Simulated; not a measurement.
# Ge3Rh3Er3, PBE: a self-consistent calculation at fixed positions

Program: an electronic-structure code (development build), plane waves with its own PAW datasets. The cell is a known structure type with other elements put in, at an estimated volume. It was generated, and needn't be a real material.

## Input

Lengths are in Å, energies in eV and positions fractional. Keys for the starting density, mixing and convergence are left out.

```yaml
crystal:
  lattice:
    - [7.22707626, 0.0, 0.0]
    - [-3.61353863, 6.25883276, 0.0]
    - [0.0, 0.0, 3.57046213]
  atoms:
    - { symbol: Ge, position: [0.2642, 0.0, 0.5] }
    - { symbol: Ge, position: [0.7358, 0.7358, 0.5] }
    - { symbol: Ge, position: [0.0, 0.2642, 0.5] }
    - { symbol: Rh, position: [0.6667, 0.3333, 0.5], spin: 1.0 }
    - { symbol: Rh, position: [0.3333, 0.6667, 0.5], spin: -1.0 }
    - { symbol: Er, position: [0.59722, 0.0, 0.0], spin: 3.0 }
    - { symbol: Er, position: [0.40278, 0.40278, 0.0], spin: -3.0 }
    - { symbol: Er, position: [0.0, 0.59722, 0.0], spin: 3.0 }
    - { symbol: Rh, position: [0.0, 0.0, 0.0], spin: -1.0 }
kpoints:
  mp_grid: { grid: [3, 3, 5], shift: [0.0, 0.0, 0.5] }
magnetization:
  spin_polarized: true
scf:
  occupations: { method: fermi_dirac }
hamiltonian:
  pseudopotentials: { kind: paw }
  xc: pbe
basis:
  ecutwfc: 420
```

## Result

- Free energy: -68362.4706 eV per cell, -7595.8301 eV per atom (its zero depends on the PAW datasets)
- Energy extrapolated to zero smearing: -68362.2798 eV per cell
- Valence electrons: 159
- k-points at the start of the run: 15
- Spin: collinear
- Total spin moment of the cell: about 2.7 μB

Electrons near each atom are the smooth valence density's integral over a sphere (radii in Å: Ge 1.40, Rh 1.40, Er 1.40). The spheres may overlap, only waves up to 11 Å⁻¹ are summed, and the values aren't ionic charges. The spin moments are the program's own, from other spheres that don't overlap.

| Atom | Electrons | Spin moment, μB |
|---|---|---|
| Ge 1 | 13.06 | 0.00 |
| Ge 2 | 13.06 | 0.00 |
| Ge 3 | 13.06 | 0.00 |
| Rh 4 | 16.45 | 0.01 |
| Rh 5 | 16.45 | 0.01 |
| Er 6 | 20.12 | 2.66 |
| Er 7 | 20.12 | -2.66 |
| Er 8 | 20.12 | 2.66 |
| Rh 9 | 16.50 | 0.00 |

Long-wave Fourier components of the smooth valence density, as the integral over the cell of the density times exp(-iG·r), in electrons:

| h k l | d, Å | Re | Im |
|---|---|---|---|
| 0 1 0 | 6.259 | -2.13 | 0.00 |
| 1 -1 0 | 6.259 | -2.14 | 0.00 |
| 1 0 0 | 6.259 | -2.13 | 0.00 |
| 1 -2 0 | 3.614 | 3.62 | 10.6 |
| 1 1 0 | 3.614 | 3.61 | 10.6 |
| 2 -1 0 | 3.614 | 3.62 | -10.6 |
| 0 0 1 | 3.571 | 4.04 | 0.00 |
| 0 2 0 | 3.129 | 15.4 | 0.00 |
| 2 -2 0 | 3.129 | 15.4 | 0.00 |
| 2 0 0 | 3.129 | 15.4 | 0.00 |
| 0 1 1 | 3.101 | 4.62 | 0.00 |
| 0 1 -1 | 3.101 | 4.62 | 0.00 |
| 1 -1 1 | 3.101 | 4.63 | 0.00 |
| 1 -1 -1 | 3.101 | 4.63 | 0.00 |

This state isn't known to be the ground state. An open f shell has many self-consistent states, and a run often ends in a higher one.
